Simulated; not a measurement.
# Ga4Bi4Zn2, a composed functional: a self-consistent calculation at fixed positions

Program: an electronic-structure code (development build), plane waves with its own PAW datasets. The cell is a known structure type with other elements put in, at an estimated volume. It was generated, and needn't be a real material.

## Input

Lengths are in Å, energies in eV and positions fractional. Keys for the starting density, mixing and convergence are left out.

```yaml
crystal:
  lattice:
    - [0.0, 0.0, 6.424576]
    - [6.491187, -3.298837, 3.212288]
    - [6.491187, 3.298837, -3.212288]
  atoms:
    - { symbol: Ga, position: [0.29327, 0.07086, 0.6574] }
    - { symbol: Ga, position: [0.70673, 0.92914, 0.3426] }
    - { symbol: Ga, position: [0.20673, 0.6574, 0.07086] }
    - { symbol: Ga, position: [0.79327, 0.3426, 0.92914] }
    - { symbol: Bi, position: [0.28871, 0.82502, 0.40244] }
    - { symbol: Bi, position: [0.71129, 0.17498, 0.59756] }
    - { symbol: Bi, position: [0.21129, 0.40244, 0.82502] }
    - { symbol: Bi, position: [0.78871, 0.59756, 0.17498] }
    - { symbol: Zn, position: [0.25, 0.5, 0.5] }
    - { symbol: Zn, position: [0.75, 0.5, 0.5] }
kpoints:
  mp_grid: { grid: [4, 3, 3], shift: [0.0, 0.0, 0.0] }
magnetization:
  spin_polarized: false
scf:
  occupations: { method: gaussian, width: 0.0601 }
  lower_state_search: "off"
hamiltonian:
  pseudopotentials: { kind: paw }
  xc:
    exchange: { pbe: { weight: 1.0, kappa: 1.008, mu: 0.2388 } }
    correlation: lyp
basis:
  ecutwfc: 420
```

## Result

- Free energy: -71519.5535 eV per cell, -7151.9553 eV per atom (its zero depends on the PAW datasets)
- Energy extrapolated to zero smearing: -71519.5459 eV per cell
- Valence electrons: 136
- k-points at the start of the run: 14
- Spin: not polarised

Electrons near each atom are the smooth valence density's integral over a sphere (radii in Å: Ga 1.40, Bi 1.40, Zn 1.40). The spheres may overlap, only waves up to 11 Å⁻¹ are summed, and the values aren't ionic charges.

| Atom | Electrons |
|---|---|
| Ga 1 | 11.70 |
| Ga 2 | 11.70 |
| Ga 3 | 11.70 |
| Ga 4 | 11.70 |
| Bi 5 | 12.94 |
| Bi 6 | 12.94 |
| Bi 7 | 12.94 |
| Bi 8 | 12.94 |
| Zn 9 | 11.59 |
| Zn 10 | 11.59 |

Long-wave Fourier components of the smooth valence density, as its integral over the cell times exp(-iG·r), in electrons:

| h k l | d, Å | Re | Im |
|---|---|---|---|
| 0 1 1 | 6.491 | 22.7 | 0.00 |
| 0 0 1 | 5.882 | -22.3 | 0.00 |
| 0 1 0 | 5.882 | -22.3 | 0.00 |
| 1 0 -2 | 3.755 | 1.07 | 0.00 |
| 1 1 1 | 3.755 | 1.08 | 0.00 |
| 1 2 0 | 3.755 | -1.07 | 0.00 |
| 1 -1 -1 | 3.755 | -1.08 | 0.00 |
| 0 1 2 | 3.619 | -22.5 | 0.00 |
| 0 2 1 | 3.619 | -22.5 | 0.00 |
| 0 1 -1 | 3.299 | -45.5 | 0.00 |
| 0 2 2 | 3.246 | -51.5 | 0.00 |
| 2 1 -1 | 3.212 | 54.0 | 0.00 |
| 0 0 2 | 2.941 | 17.0 | 0.00 |
| 0 2 0 | 2.941 | 17.0 | 0.00 |

This state isn't known to be the ground state.
